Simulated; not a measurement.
# Ga4Se4, a composed functional: a self-consistent calculation at fixed positions

Program: an electronic-structure code (development build), plane waves with its own PAW datasets. The cell is a known structure type with other elements put in, at an estimated volume, with no exact symmetry. It was generated, and needn't be a real material.

## Input

Lengths are in Å, energies in eV and positions fractional. Keys for the starting density, mixing and convergence are left out.

```yaml
crystal:
  lattice:
    - [1.91877799, 3.4598529, -0.04272187]
    - [-1.84137873, 3.41516641, -0.00626687]
    - [-0.15761675, -0.12228482, 16.25833333]
  atoms:
    - { symbol: Ga, position: [0.316517, 0.355512, 0.171046] }
    - { symbol: Ga, position: [0.654525, 0.65157, 0.666009] }
    - { symbol: Ga, position: [0.339075, 0.331685, 0.32892] }
    - { symbol: Ga, position: [0.656553, 0.656583, 0.828591] }
    - { symbol: Se, position: [0.339811, 0.349281, 0.596154] }
    - { symbol: Se, position: [0.650258, 0.677848, 0.098327] }
    - { symbol: Se, position: [0.306796, 0.350928, 0.895909] }
    - { symbol: Se, position: [0.693793, 0.654872, 0.401943] }
kpoints:
  mp_grid: { grid: [5, 6, 2], shift: [0.0, 0.0, 0.5] }
magnetization:
  spin_polarized: false
scf:
  occupations: { method: fermi_dirac }
  lower_state_search: "off"
hamiltonian:
  pseudopotentials: { kind: paw }
  xc: { exchange: r2scan, correlation: pbesol }
basis:
  ecutwfc: 500
```

## Result

- Free energy: -37123.2855 eV per cell, -4640.4107 eV per atom (its zero depends on the PAW datasets)
- Energy extrapolated to zero smearing: -37123.2855 eV per cell
- Valence electrons: 116
- k-points at the start of the run: 30
- Spin: not polarised

Electrons near each atom are the smooth valence density's integral over a sphere (radii in Å: Ga 1.40, Se 1.40). The spheres may overlap, only waves up to 11 Å⁻¹ are summed, and the values aren't ionic charges.

| Atom | Electrons |
|---|---|
| Ga 1 | 11.96 |
| Ga 2 | 11.97 |
| Ga 3 | 11.96 |
| Ga 4 | 12.00 |
| Se 5 | 15.09 |
| Se 6 | 15.07 |
| Se 7 | 15.11 |
| Se 8 | 15.08 |

Long-wave Fourier components of the smooth valence density, as its integral over the cell times exp(-iG·r), in electrons:

| h k l | d, Å | Re | Im |
|---|---|---|---|
| 0 0 1 | 16.255 | -0.86 | 0.12 |
| 0 0 2 | 8.127 | -6.76 | 0.00 |
| 0 0 3 | 5.418 | -2.00 | 0.59 |
| 0 0 4 | 4.064 | -57.9 | -2.63 |
| 1 1 0 | 3.437 | -39.8 | -0.11 |
| 1 1 -1 | 3.372 | -7.30 | -4.08 |
| 1 1 1 | 3.353 | 6.29 | 1.13 |
| 1 0 0 | 3.330 | -40.9 | -1.38 |
| 1 0 -1 | 3.278 | 4.99 | -1.12 |
| 0 1 0 | 3.267 | -46.4 | 1.14 |
| 0 0 5 | 3.251 | 1.34 | -2.10 |
| 1 0 1 | 3.247 | -4.22 | -3.45 |
| 0 1 1 | 3.209 | -3.98 | -0.24 |
| 0 1 -1 | 3.196 | 5.99 | 2.63 |

This state isn't known to be the ground state.
